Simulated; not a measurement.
# IrO6Ba2Sr, PBE: a self-consistent calculation at fixed positions

Program: an electronic-structure code (development build), plane waves with its own PAW datasets. The cell is a slab in vacuum. It was generated, and needn't be a real material.

## Input

Lengths are in Å, energies in eV and positions fractional. Keys for the starting density, mixing and convergence are left out.

```yaml
crystal:
  lattice:
    - [6.08395, 0.0, 0.0]
    - [3.009567, -5.272458, 0.0]
    - [0.0, 0.0, 13.491434]
  atoms:
    - { symbol: Ir, position: [0.615947, 0.611541, 0.12282] }
    - { symbol: O, position: [0.443137, 0.943194, 0.216329] }
    - { symbol: O, position: [0.834495, 0.7276, 0.050911] }
    - { symbol: O, position: [0.921664, 0.506221, 0.203006] }
    - { symbol: O, position: [0.721721, 0.356109, 0.064462] }
    - { symbol: O, position: [0.333262, 0.794239, 0.073846] }
    - { symbol: O, position: [0.438043, 0.507195, 0.219631] }
    - { symbol: Ba, position: [0.284538, 0.332056, 0.052394] }
    - { symbol: Ba, position: [0.910493, 0.997056, 0.22206] }
    - { symbol: Sr, position: [0.2526, 0.311244, 0.318789] }
kpoints:
  mp_grid: { grid: [4, 4, 1], shift: [0.0, 0.0, 0.0] }
magnetization:
  spin_polarized: false
scf:
  occupations: { method: fermi_dirac }
  lower_state_search: "off"
hamiltonian:
  pseudopotentials: { kind: paw }
  xc: pbe
basis:
  ecutwfc: 420
```

## Result

- Free energy: -30781.0437 eV per cell, -3078.1044 eV per atom (its zero depends on the PAW datasets)
- Energy extrapolated to zero smearing: -30780.9193 eV per cell
- Valence electrons: 83
- k-points at the start of the run: 10
- Spin: not polarised

Electrons near each atom are the smooth valence density's integral over a sphere (radii in Å: Ir 1.40, O 0.95, Ba 1.40, Sr 1.40). The spheres may overlap, only waves up to 11 Å⁻¹ are summed, and the values aren't ionic charges.

| Atom | Electrons |
|---|---|
| Ir 1 | 18.19 |
| O 2 | 5.58 |
| O 3 | 5.56 |
| O 4 | 5.66 |
| O 5 | 6.08 |
| O 6 | 5.88 |
| O 7 | 5.64 |
| Ba 8 | 7.36 |
| Ba 9 | 7.32 |
| Sr 10 | 8.15 |

Long-wave Fourier components of the smooth valence density, as its integral over the cell times exp(-iG·r), in electrons:

| h k l | d, Å | Re | Im |
|---|---|---|---|
| 0 0 1 | 13.491 | 39.0 | -56.6 |
| 0 0 2 | 6.746 | -9.72 | -36.2 |
| 1 0 0 | 5.284 | -12.7 | 3.04 |
| 0 1 0 | 5.272 | -18.5 | 5.65 |
| 1 1 0 | 5.256 | -4.76 | -11.4 |
| 1 0 1 | 4.920 | -7.58 | 17.9 |
| 1 0 -1 | 4.920 | -9.59 | 0.72 |
| 0 1 1 | 4.911 | -8.88 | 21.2 |
| 0 1 -1 | 4.911 | -15.1 | -0.64 |
| 1 1 1 | 4.897 | -6.01 | -8.04 |
| 1 1 -1 | 4.897 | 10.1 | -13.6 |
| 0 0 3 | 4.497 | -6.21 | -9.31 |
| 1 0 2 | 4.160 | 13.1 | 14.1 |
| 1 0 -2 | 4.160 | -13.3 | -6.94 |

This state isn't known to be the ground state.
